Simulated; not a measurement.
# Y2O2Cl2, PBE: a self-consistent calculation at fixed positions

Program: an electronic-structure code (development build), plane waves with its own PAW datasets. The cell is strained, with displaced atoms. It was generated, and needn't be a real material.

## Input

Lengths are in Å, energies in eV and positions fractional. Keys for the starting density, mixing and convergence are left out.

```yaml
crystal:
  lattice:
    - [3.839555, -0.017992, 0.045044]
    - [-0.017992, 3.797083, -0.04608]
    - [0.076135, -0.077886, 6.412189]
  atoms:
    - { symbol: "Y", position: [0.011463, 0.485249, 0.182755] }
    - { symbol: "Y", position: [0.51397, 0.999541, 0.800081] }
    - { symbol: O, position: [0.993112, 0.988121, 0.994867] }
    - { symbol: O, position: [0.496676, 0.512342, 0.992488] }
    - { symbol: Cl, position: [0.017273, 0.501465, 0.661546] }
    - { symbol: Cl, position: [0.512634, 0.981721, 0.352417] }
kpoints:
  mp_grid: { grid: [5, 5, 3], shift: [0.0, 0.0, 0.5] }
magnetization:
  spin_polarized: false
scf:
  occupations: { method: fermi_dirac }
  lower_state_search: "off"
hamiltonian:
  pseudopotentials: { kind: paw }
  xc: pbe
basis:
  ecutwfc: 420
```

## Result

- Free energy: -11003.7042 eV per cell, -1833.9507 eV per atom (its zero depends on the PAW datasets)
- Energy extrapolated to zero smearing: -11003.7042 eV per cell
- Valence electrons: 48
- k-points at the start of the run: 38
- Spin: not polarised

Electrons near each atom are the smooth valence density's integral over a sphere (radii in Å: Y 1.40, O 0.95, Cl 1.28). The spheres may overlap, only waves up to 11 Å⁻¹ are summed, and the values aren't ionic charges.

| Atom | Electrons |
|---|---|
| Y 1 | 9.00 |
| Y 2 | 9.00 |
| O 3 | 5.75 |
| O 4 | 5.75 |
| Cl 5 | 6.34 |
| Cl 6 | 6.33 |

Long-wave Fourier components of the smooth valence density, as the integral over the cell of the density times exp(-iG·r), in electrons:

| h k l | d, Å | Re | Im |
|---|---|---|---|
| 0 0 1 | 6.410 | 11.2 | 1.12 |
| 1 0 0 | 3.839 | -0.01 | 0.09 |
| 0 1 0 | 3.796 | 0.00 | 0.76 |
| 1 0 1 | 3.328 | 0.65 | -4.22 |
| 0 1 -1 | 3.301 | -0.65 | -3.96 |
| 1 0 -1 | 3.260 | 1.10 | 4.41 |
| 0 1 1 | 3.232 | -1.02 | 4.33 |
| 0 0 2 | 3.205 | -1.48 | 0.08 |
| 1 -1 0 | 2.711 | -6.74 | 2.36 |
| 1 1 0 | 2.687 | -6.72 | 0.80 |
| 1 -1 1 | 2.528 | 8.44 | 0.18 |
| 1 0 2 | 2.489 | -0.71 | -10.4 |
| 1 1 -1 | 2.479 | 8.54 | 0.17 |
| 0 1 -2 | 2.478 | 0.43 | -9.40 |

This state isn't known to be the ground state.
